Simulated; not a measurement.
# Sr3SbSe4, a composed functional: a self-consistent calculation at fixed positions

Program: an electronic-structure code (development build), plane waves with its own PAW datasets. The cell is a known structure type with other elements put in, at an estimated volume. It was generated, and needn't be a real material.

## Input

Lengths are in Å, energies in eV and positions fractional. Keys for the starting density, mixing and convergence are left out.

```yaml
crystal:
  lattice:
    - [0.0, 6.263327, 0.0]
    - [6.263327, 0.0, 0.0]
    - [3.131663, 3.131663, -6.240203]
  atoms:
    - { symbol: Sr, position: [0.5, 0.5, 0.0] }
    - { symbol: Sb, position: [0.0, 0.0, 0.0] }
    - { symbol: Se, position: [0.61081, 0.61081, 0.26258] }
    - { symbol: Se, position: [0.38919, 0.87339, 0.73742] }
    - { symbol: Se, position: [0.12661, 0.12661, 0.26258] }
    - { symbol: Se, position: [0.87339, 0.38919, 0.73742] }
    - { symbol: Sr, position: [0.75, 0.25, 0.5] }
    - { symbol: Sr, position: [0.25, 0.75, 0.5] }
kpoints:
  mp_grid: { grid: [2, 2, 2], shift: [0, 0, 0] }
magnetization:
  spin_polarized: false
scf:
  occupations: { method: cold, width: 0.0675 }
hamiltonian:
  pseudopotentials: { kind: paw }
  xc:
    exchange: pbe
    correlation: pbe
    exx: [{ coeff: 0.374, omega: 1.199 }, { coeff: 0.106 }]
basis:
  ecutwfc: 420
```

## Result

The hybrid ran on the mesh above. Its free energy and density were then corrected to a 3×3×3 mesh, by adding the change that a PBE run showed between the two meshes.

- Free energy: -39020.5649 eV per cell, -4877.5706 eV per atom (its zero depends on the PAW datasets)
- Valence electrons: 109
- k-points at the start of the run: 4
- Spin: not polarised

Electrons near each atom are the smooth valence density's integral over a sphere (radii in Å: Sr 1.40, Sb 1.40, Se 1.40). The spheres may overlap, only waves up to 11 Å⁻¹ are summed, and the values aren't ionic charges.

| Atom | Electrons |
|---|---|
| Sr 1 | 8.28 |
| Sb 2 | 12.83 |
| Se 3 | 15.28 |
| Se 4 | 15.28 |
| Se 5 | 15.28 |
| Se 6 | 15.28 |
| Sr 7 | 8.32 |
| Sr 8 | 8.32 |

Long-wave Fourier components of the smooth valence density, as its integral over the cell times exp(-iG·r), in electrons:

| h k l | d, Å | Re | Im |
|---|---|---|---|
| 0 0 1 | 6.240 | 0.21 | 0.00 |
| 0 1 1 | 5.598 | 2.87 | 0.00 |
| 1 0 1 | 5.598 | 2.87 | 0.00 |
| 0 1 0 | 5.598 | 2.87 | 0.00 |
| 1 0 0 | 5.598 | 2.87 | 0.00 |
| 1 1 1 | 4.429 | 4.73 | 0.00 |
| 1 -1 0 | 4.429 | 4.73 | 0.00 |
| 1 1 2 | 3.612 | 26.9 | 48.8 |
| 1 1 0 | 3.612 | 26.9 | -48.8 |
| 1 -1 1 | 3.612 | 26.9 | -48.8 |
| 1 -1 -1 | 3.612 | 26.9 | 48.8 |
| 0 1 -1 | 3.465 | 6.19 | 0.00 |
| 1 0 2 | 3.465 | 6.19 | 0.00 |
| 0 1 2 | 3.465 | 6.19 | 0.00 |

This state isn't known to be the ground state.
